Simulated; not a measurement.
# SrTa3, PBEsol: a self-consistent calculation at fixed positions

Program: an electronic-structure code (development build), plane waves with its own PAW datasets. The cell is a known structure type with other elements put in, at an estimated volume. It was generated, and needn't be a real material.

## Input

Lengths are in Å, energies in eV and positions fractional. Keys for the starting density, mixing and convergence are left out.

```yaml
crystal:
  lattice:
    - [4.25867, 0.0, 0.0]
    - [0.0, 4.25867, 0.0]
    - [0.0, 0.0, 4.25867]
  atoms:
    - { symbol: Sr, position: [0.0, 0.0, 0.0] }
    - { symbol: Ta, position: [0.0, 0.5, 0.5] }
    - { symbol: Ta, position: [0.5, 0.0, 0.5] }
    - { symbol: Ta, position: [0.5, 0.5, 0.0] }
kpoints:
  mp_grid: { grid: [4, 4, 4], shift: [0.0, 0.0, 0.0] }
magnetization:
  spin_polarized: false
scf:
  occupations: { method: fermi_dirac }
  lower_state_search: "off"
hamiltonian:
  pseudopotentials: { kind: paw }
  xc: pbesol
basis:
  ecutwfc: 420
```

## Result

- Free energy: -32906.9564 eV per cell, -8226.7391 eV per atom (its zero depends on the PAW datasets)
- Energy extrapolated to zero smearing: -32906.8590 eV per cell
- Valence electrons: 49
- k-points at the start of the run: 10
- Spin: not polarised

Electrons near each atom are the smooth valence density's integral over a sphere (radii in Å: Sr 1.40, Ta 1.40). The spheres may overlap, only waves up to 11 Å⁻¹ are summed, and the values aren't ionic charges.

| Atom | Electrons |
|---|---|
| Sr 1 | 8.64 |
| Ta 2 | 11.28 |
| Ta 3 | 11.28 |
| Ta 4 | 11.28 |

Long-wave Fourier components of the smooth valence density, as its integral over the cell times exp(-iG·r), in electrons:

| h k l | d, Å | Re | Im |
|---|---|---|---|
| 0 0 1 | 4.259 | -2.49 | 0.00 |
| 0 1 0 | 4.259 | -2.49 | 0.00 |
| 1 0 0 | 4.259 | -2.49 | 0.00 |
| 0 1 1 | 3.011 | -1.88 | 0.00 |
| 0 1 -1 | 3.011 | -1.88 | 0.00 |
| 1 0 1 | 3.011 | -1.88 | 0.00 |
| 1 0 -1 | 3.011 | -1.88 | 0.00 |
| 1 1 0 | 3.011 | -1.88 | 0.00 |
| 1 -1 0 | 3.011 | -1.88 | 0.00 |
| 1 1 1 | 2.459 | 18.4 | 0.00 |
| 1 1 -1 | 2.459 | 18.4 | 0.00 |
| 1 -1 1 | 2.459 | 18.4 | 0.00 |
| 1 -1 -1 | 2.459 | 18.4 | 0.00 |
| 0 0 2 | 2.129 | 14.3 | 0.00 |

This state isn't known to be the ground state.
